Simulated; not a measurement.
# Ba2Cu3Br2O4, r2SCAN with spin-orbit coupling: a self-consistent calculation at fixed positions

Program: an electronic-structure code (development build), plane waves with its own PAW datasets. The cell is strained, with displaced atoms. It was generated, and needn't be a real material.

## Input

Lengths are in Å, energies in eV and positions fractional. Keys for the starting density, mixing and convergence are left out.

```yaml
crystal:
  lattice:
    - [-0.029594, 5.360268, 0.020146]
    - [5.429853, -0.029594, 0.035814]
    - [2.653071, 2.638866, -7.261536]
  atoms:
    - { symbol: Ba, position: [0.370862, 0.373052, 0.263215] }
    - { symbol: Ba, position: [0.607946, 0.652552, 0.738957] }
    - { symbol: Cu, position: [0.492427, 0.007935, 0.990988] }
    - { symbol: Cu, position: [0.016967, 0.47888, 0.002547] }
    - { symbol: Cu, position: [0.984106, 0.018114, 0.001915] }
    - { symbol: Br, position: [0.741445, 0.228878, 0.52056] }
    - { symbol: Br, position: [0.254768, 0.746628, 0.498709] }
    - { symbol: O, position: [0.238493, 0.239168, 0.021095] }
    - { symbol: O, position: [0.249726, 0.761501, 0.001098] }
    - { symbol: O, position: [0.77972, 0.734874, 0.974615] }
    - { symbol: O, position: [0.740092, 0.259108, 0.999685] }
kpoints:
  mp_grid: { grid: [4, 4, 3], shift: [0.0, 0.5, 0.0] }
magnetization:
  noncollinear: true
  spin_orbit: true
scf:
  occupations: { method: methfessel_paxton, width: 0.0167 }
hamiltonian:
  pseudopotentials: { kind: paw_fr }
  xc: r2scan
basis:
  ecutwfc: 500
```

## Result

- Free energy: -39650.3441 eV per cell, -3604.5767 eV per atom (its zero depends on the PAW datasets)
- Energy extrapolated to zero smearing: -39650.3441 eV per cell
- Valence electrons: 115
- k-points at the start of the run: 24
- Spin: spinor wavefunctions, with every site's spin moment under 0.01 μB

Electrons near each atom are the smooth valence density's integral over a sphere (radii in Å: Ba 1.40, Cu 1.40, Br 1.40, O 0.95). The spheres may overlap, only waves up to 11 Å⁻¹ are summed, and the values aren't ionic charges.

| Atom | Electrons |
|---|---|
| Ba 1 | 7.40 |
| Ba 2 | 7.45 |
| Cu 3 | 19.36 |
| Cu 4 | 19.62 |
| Cu 5 | 19.28 |
| Br 6 | 6.18 |
| Br 7 | 6.19 |
| O 8 | 5.81 |
| O 9 | 5.74 |
| O 10 | 5.68 |
| O 11 | 5.73 |

Long-wave Fourier components of the smooth valence density, as its integral over the cell times exp(-iG·r), in electrons:

| h k l | d, Å | Re | Im |
|---|---|---|---|
| 0 0 1 | 7.289 | 63.4 | 1.41 |
| 0 1 0 | 5.110 | 9.21 | -4.26 |
| 0 1 1 | 5.066 | 6.14 | -3.33 |
| 1 0 0 | 5.043 | 7.91 | -1.63 |
| 1 0 1 | 5.019 | 7.95 | -2.80 |
| 1 -1 0 | 3.836 | -14.4 | 5.18 |
| 1 1 1 | 3.793 | -14.2 | -2.60 |
| 0 1 -1 | 3.645 | 23.5 | -6.12 |
| 0 0 2 | 3.644 | 64.7 | 0.27 |
| 1 0 -1 | 3.614 | 25.4 | 0.84 |
| 0 1 2 | 3.598 | 18.7 | -3.64 |
| 1 0 2 | 3.587 | 21.7 | -3.09 |
| 1 -1 1 | 3.400 | -9.52 | 1.31 |
| 1 -1 -1 | 3.389 | -8.03 | 3.80 |

A later search on this cell and these settings reached a state 28 meV per atom lower, so the state above isn't the ground state.
